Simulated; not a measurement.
# F6I2Sn4, PBE: a self-consistent calculation at fixed positions

Program: an electronic-structure code (development build), plane waves with its own PAW datasets. The cell is a slab in vacuum. It was generated, and needn't be a real material.

## Input

Lengths are in Å, energies in eV and positions fractional. Keys for the starting density, mixing and convergence are left out.

```yaml
crystal:
  lattice:
    - [4.411875, 0.0, 0.0]
    - [-2.042276, 6.935867, 0.0]
    - [0.0, 0.0, 26.08910145]
  atoms:
    - { symbol: F, position: [0.222511, 0.397887, 0.61583646] }
    - { symbol: F, position: [0.833907, 0.593263, 0.43120926] }
    - { symbol: F, position: [0.217283, 0.398062, 0.46550735] }
    - { symbol: F, position: [0.823276, 0.567567, 0.63735177] }
    - { symbol: I, position: [0.026382, 0.036792, 0.3522817] }
    - { symbol: I, position: [0.048284, 0.97902, 0.53910941] }
    - { symbol: F, position: [0.279408, 0.562782, 0.35558486] }
    - { symbol: F, position: [0.713644, 0.422472, 0.54052289] }
    - { symbol: Sn, position: [0.374973, 0.702273, 0.64771831] }
    - { symbol: Sn, position: [0.623, 0.264331, 0.46675782] }
    - { symbol: Sn, position: [0.386599, 0.717877, 0.42450944] }
    - { symbol: Sn, position: [0.649099, 0.242967, 0.60216597] }
kpoints:
  mp_grid: { grid: [4, 3, 1], shift: [0.5, 0.5, 0.0] }
magnetization:
  spin_polarized: false
scf:
  occupations: { method: fermi_dirac }
hamiltonian:
  pseudopotentials: { kind: paw }
  xc: pbe
basis:
  ecutwfc: 420
```

## Result

- Free energy: -43974.7330 eV per cell, -3664.5611 eV per atom (its zero depends on the PAW datasets)
- Energy extrapolated to zero smearing: -43974.6140 eV per cell
- Valence electrons: 132
- k-points at the start of the run: 6
- Spin: not polarised

Electrons near each atom are the smooth valence density's integral over a sphere (radii in Å: F 0.96, I 1.40, Sn 1.40). The spheres may overlap, only waves up to 11 Å⁻¹ are summed, and the values aren't ionic charges.

| Atom | Electrons |
|---|---|
| F 1 | 6.67 |
| F 2 | 6.66 |
| F 3 | 6.67 |
| F 4 | 6.66 |
| I 5 | 14.95 |
| I 6 | 15.05 |
| F 7 | 6.62 |
| F 8 | 6.71 |
| Sn 9 | 11.89 |
| Sn 10 | 11.91 |
| Sn 11 | 11.96 |
| Sn 12 | 12.04 |

Long-wave Fourier components of the smooth valence density, as the integral over the cell of the density times exp(-iG·r), in electrons:

| h k l | d, Å | Re | Im |
|---|---|---|---|
| 0 0 1 | 26.089 | -106 | 2.35 |
| 0 0 2 | 13.045 | 44.8 | -3.46 |
| 0 0 3 | 8.696 | 11.1 | 1.95 |
| 0 1 0 | 6.936 | -11.5 | -4.26 |
| 0 1 1 | 6.703 | 11.3 | -3.27 |
| 0 1 -1 | 6.703 | 7.68 | 17.8 |
| 0 0 4 | 6.522 | -32.4 | 2.87 |
| 0 1 2 | 6.124 | -11.3 | -4.23 |
| 0 1 -2 | 6.124 | 3.44 | -22.2 |
| 0 1 3 | 5.423 | 11.6 | 22.1 |
| 0 1 -3 | 5.423 | -18.0 | 9.60 |
| 0 0 5 | 5.218 | 18.7 | -9.68 |
| 0 1 4 | 4.751 | -8.26 | -37.0 |
| 0 1 -4 | 4.751 | 26.1 | 13.0 |

This state isn't known to be the ground state.
